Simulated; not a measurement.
# N4SnMg, a composed functional: a self-consistent calculation at fixed positions

Program: an electronic-structure code (development build), plane waves with its own PAW datasets. The cell is a slab in vacuum. It was generated, and needn't be a real material.

## Input

Lengths are in Å, energies in eV and positions fractional. Keys for the starting density, mixing and convergence are left out.

```yaml
crystal:
  lattice:
    - [4.841418, 0.0, 0.0]
    - [2.251177, 4.121584, 0.0]
    - [0.0, 0.0, 14.570461]
  atoms:
    - { symbol: "N", position: [0.772452, 0.786292, 0.109701] }
    - { symbol: "N", position: [0.917126, 0.982314, 0.243822] }
    - { symbol: "N", position: [0.766595, 0.285922, 0.118841] }
    - { symbol: "N", position: [0.274119, 0.785047, 0.115973] }
    - { symbol: Sn, position: [0.260688, 0.295437, 0.211918] }
    - { symbol: Mg, position: [0.29241, 0.26273, 0.012958] }
kpoints:
  mp_grid: { grid: [4, 5, 1], shift: [0.0, 0.0, 0.0] }
magnetization:
  spin_polarized: false
scf:
  occupations: { method: fermi_dirac, width: 0.0213 }
  lower_state_search: "off"
hamiltonian:
  pseudopotentials: { kind: paw }
  xc:
    exchange: { pbe: { weight: 1.0, kappa: 1.113, mu: 0.1224 } }
    correlation: lda
basis:
  ecutwfc: 420
```

## Result

- Free energy: -9442.0820 eV per cell, -1573.6803 eV per atom (its zero depends on the PAW datasets)
- Energy extrapolated to zero smearing: -9442.0793 eV per cell
- Valence electrons: 44
- k-points at the start of the run: 11
- Spin: not polarised

Electrons near each atom are the smooth valence density's integral over a sphere (radii in Å: N 1.02, Sn 1.40, Mg 1.40). The spheres may overlap, only waves up to 11 Å⁻¹ are summed, and the values aren't ionic charges.

| Atom | Electrons |
|---|---|
| N 1 | 4.22 |
| N 2 | 4.22 |
| N 3 | 4.23 |
| N 4 | 4.24 |
| Sn 5 | 11.89 |
| Mg 6 | 8.57 |

Long-wave Fourier components of the smooth valence density, as its integral over the cell times exp(-iG·r), in electrons:

| h k l | d, Å | Re | Im |
|---|---|---|---|
| 0 0 1 | 14.570 | 24.2 | -28.7 |
| 0 0 2 | 7.285 | -4.91 | -21.6 |
| 0 0 3 | 4.857 | -6.68 | -0.35 |
| 1 0 0 | 4.249 | 1.14 | -11.7 |
| 0 1 0 | 4.122 | 1.49 | -13.0 |
| 1 1 0 | 4.099 | -9.70 | 7.16 |
| 1 0 1 | 4.079 | -7.54 | -9.66 |
| 1 0 -1 | 4.079 | 3.92 | -3.92 |
| 0 1 1 | 3.966 | -7.39 | -8.58 |
| 0 1 -1 | 3.966 | 6.53 | -5.09 |
| 1 1 1 | 3.946 | -1.79 | 6.31 |
| 1 1 -1 | 3.946 | -11.6 | -1.13 |
| 1 0 2 | 3.670 | -6.33 | -0.12 |
| 1 0 -2 | 3.670 | -2.85 | -0.24 |

This state isn't known to be the ground state.
